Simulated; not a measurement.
# H7Br8, PBE: a self-consistent calculation at fixed positions

Program: an electronic-structure code (development build), plane waves with its own PAW datasets. The cell is a crystal's, with a point defect. It was generated, and needn't be a real material.

## Input

Lengths are in Å, energies in eV and positions fractional. Keys for the starting density, mixing and convergence are left out.

```yaml
crystal:
  lattice:
    - [-3.934905, 5.606901, 4.058993]
    - [4.51246, -5.649834, 4.02275]
    - [3.781864, 5.53594, -4.104734]
  atoms:
    - { symbol: H, position: [0.229058, 0.496976, 0.929657] }
    - { symbol: H, position: [0.428772, 0.999487, 0.230799] }
    - { symbol: H, position: [0.769934, 0.506693, 0.083335] }
    - { symbol: H, position: [0.566222, 0.994931, 0.762614] }
    - { symbol: H, position: [0.44296, 0.523641, 0.282455] }
    - { symbol: H, position: [0.560898, 0.472359, 0.717667] }
    - { symbol: H, position: [0.24375, 0.017032, 0.582348] }
    - { symbol: Br, position: [0.23056, 0.494251, 0.732316] }
    - { symbol: Br, position: [0.2349, 0.998577, 0.230226] }
    - { symbol: Br, position: [0.769849, 0.508528, 0.268562] }
    - { symbol: Br, position: [0.756908, 0.991966, 0.76558] }
    - { symbol: Br, position: [0.25115, 0.524294, 0.274792] }
    - { symbol: Br, position: [0.753768, 0.973591, 0.223191] }
    - { symbol: Br, position: [0.756887, 0.476389, 0.71896] }
    - { symbol: Br, position: [0.24688, 0.021351, 0.774241] }
kpoints:
  mp_grid: { grid: [3, 3, 3], shift: [0.0, 0.0, 0.5] }
magnetization:
  spin_polarized: false
scf:
  occupations: { method: fermi_dirac }
  lower_state_search: "off"
hamiltonian:
  pseudopotentials: { kind: paw }
  xc: pbe
basis:
  ecutwfc: 420
```

## Result

- Free energy: -22378.3128 eV per cell, -1491.8875 eV per atom (its zero depends on the PAW datasets)
- Energy extrapolated to zero smearing: -22378.1967 eV per cell
- Valence electrons: 63
- k-points at the start of the run: 14
- Spin: not polarised

Electrons near each atom are the smooth valence density's integral over a sphere (radii in Å: H 0.66, Br 1.40). The spheres may overlap, only waves up to 11 Å⁻¹ are summed, and the values aren't ionic charges.

| Atom | Electrons |
|---|---|
| H 1 | 0.60 |
| H 2 | 0.60 |
| H 3 | 0.67 |
| H 4 | 0.61 |
| H 5 | 0.60 |
| H 6 | 0.60 |
| H 7 | 0.64 |
| Br 8 | 6.07 |
| Br 9 | 6.09 |
| Br 10 | 6.16 |
| Br 11 | 6.05 |
| Br 12 | 6.08 |
| Br 13 | 5.81 |
| Br 14 | 6.08 |
| Br 15 | 6.13 |

Long-wave Fourier components of the smooth valence density, as its integral over the cell times exp(-iG·r), in electrons:

| h k l | d, Å | Re | Im |
|---|---|---|---|
| 1 -1 0 | 6.731 | 0.06 | -0.83 |
| 0 1 -1 | 6.571 | 0.68 | -0.30 |
| 0 0 1 | 6.560 | 0.40 | 0.31 |
| 1 0 0 | 6.517 | -0.20 | -0.76 |
| 0 1 0 | 5.970 | -0.69 | 0.57 |
| 1 0 -1 | 5.615 | 0.31 | 0.40 |
| 1 -1 1 | 5.570 | -0.44 | 0.46 |
| 1 -1 -1 | 4.138 | 0.60 | 1.11 |
| 1 -2 1 | 4.126 | -0.38 | 0.78 |
| 1 1 -1 | 4.043 | -0.02 | 1.29 |
| 1 0 1 | 4.021 | 0.15 | 0.31 |
| 2 -1 0 | 3.978 | 0.59 | -0.44 |
| 0 1 -2 | 3.930 | -0.23 | 0.19 |
| 1 -2 0 | 3.610 | 3.78 | -0.67 |

This state isn't known to be the ground state.
